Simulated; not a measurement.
# Be6Ga2, a composed functional: a self-consistent calculation at fixed positions

Program: an electronic-structure code (development build), plane waves with its own PAW datasets. The cell is a known structure type with other elements put in, then strained and with its atoms displaced. It was generated, and needn't be a real material.

## Input

Lengths are in Å, energies in eV and positions fractional. Keys for the starting density, mixing and convergence are left out.

```yaml
crystal:
  lattice:
    - [4.466899, -0.016276, -0.033248]
    - [-0.016276, 4.339481, 0.009123]
    - [-0.033248, 0.009123, 4.370192]
  atoms:
    - { symbol: Be, position: [0.260806, 0.00103, 0.512057] }
    - { symbol: Be, position: [0.50145, 0.764131, 0.016446] }
    - { symbol: Be, position: [0.750817, 0.007553, 0.487147] }
    - { symbol: Be, position: [0.513793, 0.246085, 0.997883] }
    - { symbol: Be, position: [0.989368, 0.499833, 0.743571] }
    - { symbol: Be, position: [0.993676, 0.496852, 0.25181] }
    - { symbol: Ga, position: [0.996472, 0.000935, 0.007058] }
    - { symbol: Ga, position: [0.516054, 0.50615, 0.500453] }
kpoints:
  mp_grid: { grid: [3, 3, 3], shift: [0, 0, 0] }
magnetization:
  spin_polarized: false
scf:
  occupations: { method: fermi_dirac }
hamiltonian:
  pseudopotentials: { kind: paw }
  xc: { exchange: pbe, correlation: pbe, exx: { coeff: 0.169 } }
basis:
  ecutwfc: 420
```

## Result

The hybrid ran on the mesh above. Its free energy and density were then corrected to a 4×4×4 mesh, by adding the change that a PBE run showed between the two meshes.

- Free energy: -8121.4506 eV per cell, -1015.1813 eV per atom (its zero depends on the PAW datasets)
- Valence electrons: 38
- k-points at the start of the run: 14
- Spin: not polarised

Electrons near each atom are the smooth valence density's integral over a sphere (radii in Å: Be 1.31, Ga 1.40). The spheres may overlap, only waves up to 11 Å⁻¹ are summed, and the values aren't ionic charges.

| Atom | Electrons |
|---|---|
| Be 1 | 1.96 |
| Be 2 | 2.02 |
| Be 3 | 2.03 |
| Be 4 | 2.02 |
| Be 5 | 1.99 |
| Be 6 | 2.01 |
| Ga 7 | 12.49 |
| Ga 8 | 12.50 |

Long-wave Fourier components of the smooth valence density, as its integral over the cell times exp(-iG·r), in electrons:

| h k l | d, Å | Re | Im |
|---|---|---|---|
| 1 0 0 | 4.466 | -0.05 | 1.59 |
| 0 0 1 | 4.370 | -0.06 | -0.56 |
| 0 1 0 | 4.339 | 0.17 | 0.26 |
| 1 0 -1 | 3.147 | 17.3 | -0.29 |
| 1 -1 0 | 3.124 | 17.1 | -0.38 |
| 1 1 0 | 3.101 | 17.1 | -1.23 |
| 1 0 1 | 3.100 | 17.3 | -1.05 |
| 0 1 1 | 3.085 | 17.4 | -0.83 |
| 0 1 -1 | 3.073 | 17.3 | 0.06 |
| 1 -1 -1 | 2.558 | -0.15 | 1.09 |
| 1 1 -1 | 2.538 | 0.04 | 1.63 |
| 1 -1 1 | 2.525 | 0.11 | 0.41 |
| 1 1 1 | 2.520 | 0.10 | 0.94 |
| 2 0 0 | 2.233 | 15.4 | -1.16 |

This state isn't known to be the ground state.
